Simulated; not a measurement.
# Pb2Sb2O4Cl2, PBE: a self-consistent calculation at fixed positions

Program: an electronic-structure code (development build), plane waves with its own PAW datasets. The cell is strained, with displaced atoms. It was generated, and needn't be a real material.

## Input

Lengths are in Å, energies in eV and positions fractional. Keys for the starting density, mixing and convergence are left out.

```yaml
crystal:
  lattice:
    - [5.551842, 0.056474, 0.056752]
    - [2.714211, -6.526626, -0.08811]
    - [-0.055182, -0.103653, -5.358703]
  atoms:
    - { symbol: Pb, position: [0.393693, 0.244905, 0.752879] }
    - { symbol: Pb, position: [0.62889, 0.751291, 0.234586] }
    - { symbol: Sb, position: [0.070318, 0.839584, 0.74122] }
    - { symbol: Sb, position: [0.919506, 0.159797, 0.250998] }
    - { symbol: O, position: [0.220527, 0.007866, 0.009243] }
    - { symbol: O, position: [0.776865, 0.999677, 0.498805] }
    - { symbol: O, position: [0.785332, 0.012001, 0.00911] }
    - { symbol: O, position: [0.21918, 0.995663, 0.51023] }
    - { symbol: Cl, position: [0.764419, 0.504085, 0.748084] }
    - { symbol: Cl, position: [0.251157, 0.487654, 0.246179] }
kpoints:
  mp_grid: { grid: [4, 3, 4], shift: [0.5, 0.0, 0.5] }
magnetization:
  spin_polarized: false
scf:
  occupations: { method: fermi_dirac }
  lower_state_search: "off"
hamiltonian:
  pseudopotentials: { kind: paw }
  xc: pbe
basis:
  ecutwfc: 420
```

## Result

- Free energy: -41212.8531 eV per cell, -4121.2853 eV per atom (its zero depends on the PAW datasets)
- Energy extrapolated to zero smearing: -41212.8531 eV per cell
- Valence electrons: 96
- k-points at the start of the run: 24
- Spin: not polarised

Electrons near each atom are the smooth valence density's integral over a sphere (radii in Å: Pb 1.40, Sb 1.40, O 0.95, Cl 1.28). The spheres may overlap, only waves up to 11 Å⁻¹ are summed, and the values aren't ionic charges.

| Atom | Electrons |
|---|---|
| Pb 1 | 11.75 |
| Pb 2 | 11.74 |
| Sb 3 | 13.23 |
| Sb 4 | 13.34 |
| O 5 | 5.64 |
| O 6 | 5.72 |
| O 7 | 5.71 |
| O 8 | 5.70 |
| Cl 9 | 6.18 |
| Cl 10 | 6.19 |

Long-wave Fourier components of the smooth valence density, as its integral over the cell times exp(-iG·r), in electrons:

| h k l | d, Å | Re | Im |
|---|---|---|---|
| 0 1 0 | 6.551 | 24.8 | -0.86 |
| 0 0 1 | 5.355 | 0.59 | -0.31 |
| 1 0 0 | 5.146 | 10.0 | 1.73 |
| 1 1 0 | 5.076 | 9.15 | 1.40 |
| 0 1 1 | 4.223 | -0.10 | -0.63 |
| 0 1 -1 | 4.073 | -0.66 | -0.36 |
| 1 0 -1 | 3.773 | -13.9 | 0.70 |
| 1 1 -1 | 3.691 | 13.0 | -0.89 |
| 1 1 1 | 3.677 | -15.0 | -0.69 |
| 1 0 1 | 3.651 | 11.6 | 0.26 |
| 1 -1 0 | 3.464 | 16.2 | -0.83 |
| 1 2 0 | 3.401 | 17.6 | -0.79 |
| 0 2 0 | 3.275 | 2.56 | -0.90 |
| 1 -1 -1 | 2.966 | -34.9 | 1.89 |

This state isn't known to be the ground state.
